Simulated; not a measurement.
# O3VCu, PBE +U: a self-consistent calculation at fixed positions

Program: an electronic-structure code (development build), plane waves with its own PAW datasets. The cell matches entry 1526340 of the Crystallography Open Database, at 1.044 times its volume per atom.

## Input

Lengths are in Å, energies in eV and positions fractional. Keys for the starting density, mixing and convergence are left out.

```yaml
crystal:
  lattice:
    - [5.03552717, 0.0, 0.0]
    - [2.40805835, 4.92198793, 0.0]
    - [-2.44063723, 1.16307228, 4.1889123]
  atoms:
    - { symbol: O, position: [0.3546, 0.2248, 0.9717] }
    - { symbol: V, position: [0.2087, 0.9368, 0.852] }
    - { symbol: O, position: [0.0112, 0.7636, 0.5628] }
    - { symbol: O, position: [0.2734, 0.7679, 0.2073] }
    - { symbol: Cu, position: [0.2214, 0.429, 0.3612] }
kpoints:
  mp_grid: { grid: [5, 4, 4], shift: [0.0, 0.0, 0.0] }
magnetization:
  spin_polarized: true
scf:
  occupations: { method: fermi_dirac, width: 0.0759 }
hamiltonian:
  pseudopotentials: { kind: paw }
  xc: pbe
  hubbard:
    projectors: all-electron-ortho-atomic
    sites:
      - { species: Cu, l: d, u: 7.08, j: 0.96 }
      - { species: V, l: d, u: 2.43, j: 0.58 }
basis:
  ecutwfc: 420
```

## Result

- Free energy: -11232.4738 eV per cell, -2246.4948 eV per atom (its zero depends on the PAW datasets)
- Energy extrapolated to zero smearing: -11232.4467 eV per cell
- Valence electrons: 50
- k-points at the start of the run: 42
- Spin: collinear
- Total spin moment of the cell: about 0.0 μB

Electrons near each atom are the smooth valence density's integral over a sphere (radii in Å: O 0.95, V 1.40, Cu 1.40). The spheres may overlap, only waves up to 11 Å⁻¹ are summed, and the values aren't ionic charges. The spin moments are the program's own, from other spheres that don't overlap.

| Atom | Electrons | Spin moment, μB |
|---|---|---|
| O 1 | 5.38 | -0.44 |
| V 2 | 12.59 | 0.86 |
| O 3 | 5.48 | -0.37 |
| O 4 | 5.49 | -0.31 |
| Cu 5 | 17.96 | -0.11 |

Long-wave Fourier components of the smooth valence density, as the integral over the cell of the density times exp(-iG·r), in electrons:

| h k l | d, Å | Re | Im |
|---|---|---|---|
| 0 1 0 | 4.743 | -3.72 | 2.23 |
| 0 0 1 | 4.189 | -2.83 | -6.77 |
| 1 0 -1 | 4.149 | 0.29 | -2.52 |
| 1 1 0 | 4.148 | -2.29 | 11.9 |
| 1 0 0 | 3.800 | 6.45 | -34.0 |
| 1 1 -1 | 3.678 | -6.41 | -21.5 |
| 0 1 1 | 3.663 | 10.4 | 15.6 |
| 0 1 -1 | 2.791 | 16.9 | -16.4 |
| 1 -1 -1 | 2.761 | -20.2 | -13.3 |
| 1 2 0 | 2.712 | 17.7 | -1.59 |
| 1 1 1 | 2.529 | 14.9 | -6.83 |
| 2 1 -1 | 2.516 | -13.3 | -4.34 |
| 1 0 -2 | 2.493 | -18.4 | 3.56 |
| 1 -1 0 | 2.431 | 1.39 | -0.59 |

This state isn't known to be the ground state.
